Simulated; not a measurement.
# Zr2F2Ga2, a composed functional: a self-consistent calculation at fixed positions

Program: an electronic-structure code (development build), plane waves with its own PAW datasets. The cell is a known structure type with other elements put in, at an estimated volume. It was generated, and needn't be a real material.

## Input

Lengths are in Å, energies in eV and positions fractional. Keys for the starting density, mixing and convergence are left out.

```yaml
crystal:
  lattice:
    - [0.0, 3.591931, 0.0]
    - [3.591931, 0.0, 0.0]
    - [1.795965, 1.795965, -7.009038]
  atoms:
    - { symbol: Zr, position: [0.32097, 0.32097, 0.35806] }
    - { symbol: Zr, position: [0.67903, 0.67903, 0.64194] }
    - { symbol: F, position: [0.5, 0.0, 0.0] }
    - { symbol: F, position: [0.0, 0.5, 0.0] }
    - { symbol: Ga, position: [0.13029, 0.13029, 0.73942] }
    - { symbol: Ga, position: [0.86971, 0.86971, 0.26058] }
kpoints:
  mp_grid: { grid: [3, 3, 2], shift: [0, 0, 0] }
magnetization:
  spin_polarized: false
scf:
  occupations: { method: fermi_dirac }
hamiltonian:
  pseudopotentials: { kind: paw }
  xc: { exchange: pbe, correlation: pbe, exx: { coeff: 0.117 } }
basis:
  ecutwfc: 420
```

## Result

The hybrid ran on the mesh above. Its free energy and density were then corrected to a 5×5×3 mesh, by adding the change that a PBE run showed between the two meshes.

- Free energy: -17550.5927 eV per cell, -2925.0988 eV per atom (its zero depends on the PAW datasets)
- Valence electrons: 64
- k-points at the start of the run: 8
- Spin: not polarised

Electrons near each atom are the smooth valence density's integral over a sphere (radii in Å: Zr 1.40, F 0.96, Ga 1.40). The spheres may overlap, only waves up to 11 Å⁻¹ are summed, and the values aren't ionic charges.

| Atom | Electrons |
|---|---|
| Zr 1 | 10.21 |
| Zr 2 | 10.21 |
| F 3 | 6.62 |
| F 4 | 6.62 |
| Ga 5 | 12.21 |
| Ga 6 | 12.21 |

Long-wave Fourier components of the smooth valence density, as its integral over the cell times exp(-iG·r), in electrons:

| h k l | d, Å | Re | Im |
|---|---|---|---|
| 0 0 1 | 7.009 | -1.23 | 0.00 |
| 0 0 2 | 3.505 | -10.3 | 0.00 |
| 0 1 0 | 3.479 | 7.41 | 0.00 |
| 0 1 1 | 3.479 | 7.41 | 0.00 |
| 1 0 0 | 3.479 | 7.41 | 0.00 |
| 1 0 1 | 3.479 | 7.41 | 0.00 |
| 0 1 2 | 2.848 | -3.01 | 0.00 |
| 0 1 -1 | 2.848 | -3.01 | 0.00 |
| 1 0 2 | 2.848 | -3.01 | 0.00 |
| 1 0 -1 | 2.848 | -3.01 | 0.00 |
| 1 1 1 | 2.540 | 15.6 | 0.00 |
| 1 -1 0 | 2.540 | 15.7 | 0.00 |
| 1 1 0 | 2.388 | -15.9 | 0.00 |
| 1 1 2 | 2.388 | -15.9 | 0.00 |

This state isn't known to be the ground state.
